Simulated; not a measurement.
# Tl2V2O6, LDA with on-site exact exchange: a self-consistent calculation at fixed positions

Program: an electronic-structure code (development build), plane waves with its own PAW datasets. The cell is a known structure type with other elements put in, at an estimated volume. It was generated, and needn't be a real material.

## Input

Lengths are in Å, energies in eV and positions fractional. Keys for the starting density, mixing and convergence are left out.

```yaml
crystal:
  lattice:
    - [2.81392217, 4.87385548, 0.0]
    - [-2.81392217, 4.87385548, 0.0]
    - [-2.81392217, 1.62461513, 4.66798596]
  atoms:
    - { symbol: Tl, position: [0.0, 0.0, 0.0] }
    - { symbol: Tl, position: [0.5, 0.0, 0.5] }
    - { symbol: V, position: [0.22084, 0.55832, 0.66252] }
    - { symbol: V, position: [0.72084, 0.55832, 0.16252] }
    - { symbol: O, position: [0.40019, 0.66452, 0.85837] }
    - { symbol: O, position: [0.93529, 0.54182, 0.85837] }
    - { symbol: O, position: [0.52289, 0.07692, 0.85837] }
    - { symbol: O, position: [0.43529, 0.66452, 0.35837] }
    - { symbol: O, position: [0.02289, 0.54182, 0.35837] }
    - { symbol: O, position: [0.90019, 0.07692, 0.35837] }
kpoints:
  mp_grid: { grid: [4, 5, 4], shift: [0.0, 0.0, 0.0] }
magnetization:
  spin_polarized: true
scf:
  occupations: { method: fermi_dirac }
hamiltonian:
  pseudopotentials: { kind: paw }
  xc: lda
  hubbard:
    projectors: all-electron-ortho-atomic
    sites: [{ species: V, l: d, exx: { coeff: 0.16 } }]
basis:
  ecutwfc: 420
```

## Result

- Free energy: -31339.6405 eV per cell, -3133.9641 eV per atom (its zero depends on the PAW datasets)
- Energy extrapolated to zero smearing: -31339.5588 eV per cell
- Valence electrons: 88
- k-points at the start of the run: 42
- Spin: collinear
- Total spin moment of the cell: about 2.4 μB

Electrons near each atom are the smooth valence density's integral over a sphere (radii in Å: Tl 1.40, V 1.40, O 0.95). The spheres may overlap, only waves up to 11 Å⁻¹ are summed, and the values aren't ionic charges. The spin moments are the program's own, from other spheres that don't overlap.

| Atom | Electrons | Spin moment, μB |
|---|---|---|
| Tl 1 | 11.24 | 0.01 |
| Tl 2 | 11.24 | 0.01 |
| V 3 | 12.51 | 0.97 |
| V 4 | 12.51 | 0.98 |
| O 5 | 5.59 | -0.04 |
| O 6 | 5.60 | -0.03 |
| O 7 | 5.60 | -0.03 |
| O 8 | 5.60 | -0.03 |
| O 9 | 5.59 | -0.04 |
| O 10 | 5.60 | -0.04 |

Long-wave Fourier components of the smooth valence density, as the integral over the cell of the density times exp(-iG·r), in electrons:

| h k l | d, Å | Re | Im |
|---|---|---|---|
| 0 1 0 | 4.000 | -6.43 | 13.5 |
| 1 0 -1 | 4.000 | -6.43 | 13.5 |
| 1 1 1 | 4.000 | -6.42 | -13.5 |
| 0 1 2 | 2.843 | 20.2 | 4.31 |
| 1 0 1 | 2.843 | 20.2 | 4.31 |
| 1 1 -1 | 2.843 | 20.2 | -4.35 |
| 1 -1 -1 | 2.814 | 18.9 | 0.00 |
| 1 2 1 | 2.814 | 18.9 | 0.00 |
| 2 1 0 | 2.814 | 18.9 | 0.00 |
| 1 -1 0 | 2.410 | -8.35 | 6.70 |
| 1 -1 -2 | 2.410 | 8.35 | 6.70 |
| 1 2 0 | 2.410 | 8.37 | 6.75 |
| 1 2 2 | 2.410 | -8.34 | 6.69 |
| 2 1 -1 | 2.410 | -8.37 | -6.74 |

This state isn't known to be the ground state.
